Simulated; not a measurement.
# Ga2MnIr, r2SCAN with spin-orbit coupling: a self-consistent calculation at fixed positions

Program: an electronic-structure code (development build), plane waves with its own PAW datasets. The cell is a known structure type with other elements put in, then strained and with its atoms displaced. It was generated, and needn't be a real material.

## Input

Lengths are in Å, energies in eV and positions fractional. Keys for the starting density, mixing and convergence are left out.

```yaml
crystal:
  lattice:
    - [-0.024489, 2.95118, 2.942375]
    - [2.948505, -0.027976, 2.945862]
    - [2.963152, 2.969313, -0.042623]
  atoms:
    - { symbol: Ga, position: [0.284883, 0.243977, 0.308766] }
    - { symbol: Ga, position: [0.762116, 0.733278, 0.789602] }
    - { symbol: Mn, position: [0.449083, 0.548464, 0.5196] }
    - { symbol: Ir, position: [0.024642, 0.994464, 0.082893] }
kpoints:
  mp_grid: { grid: [5, 5, 5], shift: [0.5, 0.5, 0.0] }
magnetization:
  noncollinear: true
  spin_orbit: true
scf:
  occupations: { method: gaussian, width: 0.0106 }
hamiltonian:
  pseudopotentials: { kind: paw_fr }
  xc: r2scan
basis:
  ecutwfc: 500
```

## Result

- Free energy: -23402.0789 eV per cell, -5850.5197 eV per atom (its zero depends on the PAW datasets)
- Energy extrapolated to zero smearing: -23402.0787 eV per cell
- Valence electrons: 58
- k-points at the start of the run: 63
- Spin: spinor wavefunctions, with every site's spin moment under 0.01 μB

Electrons near each atom are the smooth valence density's integral over a sphere (radii in Å: Ga 1.40, Mn 1.40, Ir 1.40). The spheres may overlap, only waves up to 11 Å⁻¹ are summed, and the values aren't ionic charges.

| Atom | Electrons |
|---|---|
| Ga 1 | 12.68 |
| Ga 2 | 12.66 |
| Mn 3 | 14.90 |
| Ir 4 | 16.36 |

Long-wave Fourier components of the smooth valence density, as its integral over the cell times exp(-iG·r), in electrons:

| h k l | d, Å | Re | Im |
|---|---|---|---|
| 0 0 1 | 3.458 | -2.57 | -3.92 |
| 0 1 0 | 3.435 | -0.18 | 3.77 |
| 1 0 0 | 3.429 | -0.97 | -5.13 |
| 1 1 1 | 3.392 | 0.71 | -6.71 |
| 1 0 1 | 2.974 | 1.83 | 3.82 |
| 0 1 1 | 2.968 | 0.67 | -4.72 |
| 1 1 0 | 2.965 | 2.25 | 0.36 |
| 0 1 -1 | 2.116 | 26.5 | 7.24 |
| 1 0 -1 | 2.112 | 27.2 | 7.94 |
| 1 -1 0 | 2.104 | 26.5 | 0.32 |
| 1 1 2 | 2.097 | 20.8 | -16.4 |
| 1 2 1 | 2.084 | 25.5 | -10.9 |
| 2 1 1 | 2.084 | 23.8 | -9.73 |
| 1 1 -1 | 1.802 | -2.97 | 0.72 |

A later search on this cell and these settings reached a state 210 meV per atom lower, so the state above isn't the ground state.
